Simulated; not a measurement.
# SeBeO4, r2SCAN: a self-consistent calculation at fixed positions

Program: an electronic-structure code (development build), plane waves with its own PAW datasets. The cell is a known structure type with other elements put in, at an estimated volume, with no exact symmetry. It was generated, and needn't be a real material.

## Input

Lengths are in Å, energies in eV and positions fractional. Keys for the starting density, mixing and convergence are left out.

```yaml
crystal:
  lattice:
    - [0.00359683, 4.59649953, -0.00204516]
    - [4.59381445, 0.00359683, -0.00088667]
    - [2.29938669, 2.30161941, -3.52788683]
  atoms:
    - { symbol: Se, position: [0.972101, 0.006439, 0.014232] }
    - { symbol: Be, position: [0.750407, 0.267285, 0.521636] }
    - { symbol: O, position: [0.345681, 0.991236, 0.756919] }
    - { symbol: O, position: [0.006577, 0.112492, 0.289527] }
    - { symbol: O, position: [0.891203, 0.241601, 0.748349] }
    - { symbol: O, position: [0.738186, 0.634035, 0.261016] }
kpoints:
  mp_grid: { grid: [5, 5, 5], shift: [0.5, 0.5, 0.0] }
magnetization:
  spin_polarized: false
scf:
  occupations: { method: cold, width: 0.0118 }
  lower_state_search: "off"
hamiltonian:
  pseudopotentials: { kind: paw }
  xc: r2scan
basis:
  ecutwfc: 500
```

## Result

- Free energy: -7841.7988 eV per cell, -1306.9665 eV per atom (its zero depends on the PAW datasets)
- Energy extrapolated to zero smearing: -7841.7988 eV per cell
- Valence electrons: 42
- k-points at the start of the run: 63
- Spin: not polarised

Electrons near each atom are the smooth valence density's integral over a sphere (radii in Å: Se 1.40, Be 1.31, O 0.95). The spheres may overlap, only waves up to 11 Å⁻¹ are summed, and the values aren't ionic charges.

| Atom | Electrons |
|---|---|
| Se 1 | 19.99 |
| Be 2 | 5.05 |
| O 3 | 5.97 |
| O 4 | 5.85 |
| O 5 | 6.34 |
| O 6 | 6.11 |

Long-wave Fourier components of the smooth valence density, as its integral over the cell times exp(-iG·r), in electrons:

| h k l | d, Å | Re | Im |
|---|---|---|---|
| 1 0 1 | 3.852 | 16.2 | -3.80 |
| 0 1 1 | 3.850 | 16.8 | 4.84 |
| 1 0 0 | 3.849 | 17.5 | 6.66 |
| 0 1 0 | 3.849 | 17.6 | -5.51 |
| 0 0 1 | 3.526 | 9.35 | -0.76 |
| 1 1 1 | 3.252 | 10.7 | 2.15 |
| 1 -1 0 | 3.247 | 11.9 | 2.36 |
| 1 1 2 | 2.392 | 10.6 | 11.3 |
| 1 1 0 | 2.389 | 9.88 | -10.2 |
| 1 -1 1 | 2.389 | 7.97 | -9.91 |
| 1 -1 -1 | 2.388 | 7.92 | 12.7 |
| 2 0 1 | 2.298 | 0.24 | 1.95 |
| 0 2 1 | 2.297 | 1.90 | -0.59 |
| 1 0 2 | 2.094 | 4.60 | -1.24 |

This state isn't known to be the ground state.
